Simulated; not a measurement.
# O7Be4Te, PBE: a self-consistent calculation at fixed positions

Program: an electronic-structure code (development build), plane waves with its own PAW datasets. The cell is disordered. It was generated, and needn't be a real material.

## Input

Lengths are in Å, energies in eV and positions fractional. Keys for the starting density, mixing and convergence are left out.

```yaml
crystal:
  lattice:
    - [5.037799, -0.191918, -0.683537]
    - [1.014613, 4.45068, 0.786474]
    - [-0.628662, -0.63075, 4.88531]
  atoms:
    - { symbol: O, position: [0.535817, 0.893464, 0.451251] }
    - { symbol: O, position: [0.475612, 0.963183, 0.04977] }
    - { symbol: O, position: [0.835459, 0.021314, 0.210535] }
    - { symbol: O, position: [0.42, 0.73775, 0.741179] }
    - { symbol: O, position: [0.161334, 0.007422, 0.485734] }
    - { symbol: O, position: [0.774661, 0.214546, 0.864837] }
    - { symbol: O, position: [0.106529, 0.999748, 0.839948] }
    - { symbol: Be, position: [0.226419, 0.715169, 0.190083] }
    - { symbol: Be, position: [0.865079, 0.672805, 0.755862] }
    - { symbol: Be, position: [0.284096, 0.374455, 0.875781] }
    - { symbol: Be, position: [0.466367, 0.337906, 0.501717] }
    - { symbol: Te, position: [0.786944, 0.529169, 0.239002] }
kpoints:
  mp_grid: { grid: [4, 4, 4], shift: [0.0, 0.5, 0.0] }
magnetization:
  spin_polarized: false
scf:
  occupations: { method: fermi_dirac }
  lower_state_search: "off"
hamiltonian:
  pseudopotentials: { kind: paw }
  xc: pbe
basis:
  ecutwfc: 420
```

## Result

- Free energy: -11296.1517 eV per cell, -941.3460 eV per atom (its zero depends on the PAW datasets)
- Energy extrapolated to zero smearing: -11296.0630 eV per cell
- Valence electrons: 66
- k-points at the start of the run: 32
- Spin: not polarised

Electrons near each atom are the smooth valence density's integral over a sphere (radii in Å: O 0.95, Be 1.31, Te 1.40). The spheres may overlap, only waves up to 11 Å⁻¹ are summed, and the values aren't ionic charges.

| Atom | Electrons |
|---|---|
| O 1 | 5.52 |
| O 2 | 5.49 |
| O 3 | 5.48 |
| O 4 | 5.46 |
| O 5 | 5.41 |
| O 6 | 5.46 |
| O 7 | 5.45 |
| Be 8 | 1.96 |
| Be 9 | 1.69 |
| Be 10 | 1.71 |
| Be 11 | 1.67 |
| Te 12 | 14.07 |

Long-wave Fourier components of the smooth valence density, as the integral over the cell of the density times exp(-iG·r), in electrons:

| h k l | d, Å | Re | Im |
|---|---|---|---|
| 1 0 0 | 4.853 | -2.07 | 10.4 |
| 0 0 1 | 4.796 | 3.06 | -6.72 |
| 0 1 0 | 4.566 | 11.3 | 6.13 |
| 1 0 -1 | 3.962 | -13.4 | 7.62 |
| 1 1 0 | 3.644 | 3.27 | -18.9 |
| 0 1 1 | 3.410 | 1.32 | 2.19 |
| 0 1 -1 | 3.212 | -1.80 | -10.5 |
| 1 1 -1 | 3.131 | 3.86 | -7.85 |
| 1 -1 0 | 3.078 | -5.58 | -2.79 |
| 1 0 1 | 3.040 | 14.3 | 2.62 |
| 1 -1 -1 | 2.871 | 2.55 | 1.34 |
| 1 1 1 | 2.716 | 1.58 | 13.2 |
| 2 0 -1 | 2.433 | -6.42 | -1.13 |
| 2 0 0 | 2.426 | -4.14 | 3.57 |

This state isn't known to be the ground state.
